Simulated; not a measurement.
# O6Ca2Pt2, LDA: a self-consistent calculation at fixed positions

Program: an electronic-structure code (development build), plane waves with its own PAW datasets. The cell is a slab in vacuum. It was generated, and needn't be a real material.

## Input

Lengths are in Å, energies in eV and positions fractional. Keys for the starting density, mixing and convergence are left out.

```yaml
crystal:
  lattice:
    - [3.108615, 0.0, 0.0]
    - [-0.228508, -7.26298, 0.0]
    - [0.0, 0.0, 20.6913885]
  atoms:
    - { symbol: O, position: [0.207465, 0.745864, 0.51397277] }
    - { symbol: O, position: [0.208471, 0.234805, 0.42979774] }
    - { symbol: Ca, position: [0.701552, 0.734419, 0.58920108] }
    - { symbol: Ca, position: [0.184221, 0.235262, 0.58707111] }
    - { symbol: O, position: [0.717503, 0.964391, 0.41079892] }
    - { symbol: O, position: [0.696721, 0.443291, 0.53523799] }
    - { symbol: O, position: [0.711439, 0.031187, 0.53452019] }
    - { symbol: O, position: [0.711353, 0.544966, 0.41467304] }
    - { symbol: Pt, position: [0.175435, 0.993037, 0.47087501] }
    - { symbol: Pt, position: [0.188777, 0.500754, 0.47495698] }
kpoints:
  mp_grid: { grid: [6, 3, 1], shift: [0.0, 0.5, 0.0] }
magnetization:
  spin_polarized: true
scf:
  occupations: { method: fermi_dirac }
hamiltonian:
  pseudopotentials: { kind: paw }
  xc: lda
efield:
  axis: 3
  dipole_correction: true
  amplitude: 0.137
basis:
  ecutwfc: 420
```

## Result

- Free energy: -31359.3854 eV per cell, -3135.9385 eV per atom (its zero depends on the PAW datasets)
- Energy extrapolated to zero smearing: -31359.3009 eV per cell
- Valence electrons: 92
- k-points at the start of the run: 10
- Spin: collinear
- Total spin moment of the cell: about -0.9 μB

Electrons near each atom are the smooth valence density's integral over a sphere (radii in Å: O 0.95, Ca 1.40, Pt 1.40). The spheres may overlap, only waves up to 11 Å⁻¹ are summed, and the values aren't ionic charges. The spin moments are the program's own, from other spheres that don't overlap.

| Atom | Electrons | Spin moment, μB |
|---|---|---|
| O 1 | 5.76 | -0.01 |
| O 2 | 5.46 | -0.29 |
| Ca 3 | 8.71 | 0.00 |
| Ca 4 | 8.55 | 0.00 |
| O 5 | 5.50 | -0.21 |
| O 6 | 5.69 | 0.00 |
| O 7 | 5.69 | 0.00 |
| O 8 | 5.47 | -0.18 |
| Pt 9 | 17.59 | -0.08 |
| Pt 10 | 17.44 | -0.06 |

Long-wave Fourier components of the smooth valence density, as its integral over the cell times exp(-iG·r), in electrons:

| h k l | d, Å | Re | Im |
|---|---|---|---|
| 0 0 1 | 20.691 | -84.8 | -1.52 |
| 0 0 2 | 10.346 | 65.9 | 3.89 |
| 0 1 0 | 7.263 | 0.66 | 0.52 |
| 0 0 3 | 6.897 | -41.5 | -6.92 |
| 0 1 1 | 6.853 | -1.20 | -1.43 |
| 0 1 -1 | 6.853 | 0.27 | 0.16 |
| 0 1 2 | 5.944 | 1.31 | 2.36 |
| 0 1 -2 | 5.944 | -1.41 | -0.32 |
| 0 0 4 | 5.173 | 18.5 | 9.60 |
| 0 1 3 | 5.001 | -1.08 | -3.20 |
| 0 1 -3 | 5.001 | 2.46 | -0.23 |
| 0 1 4 | 4.213 | 0.65 | 4.00 |
| 0 1 -4 | 4.213 | -3.17 | 1.50 |
| 0 0 5 | 4.138 | -1.64 | -11.1 |

This state isn't known to be the ground state.
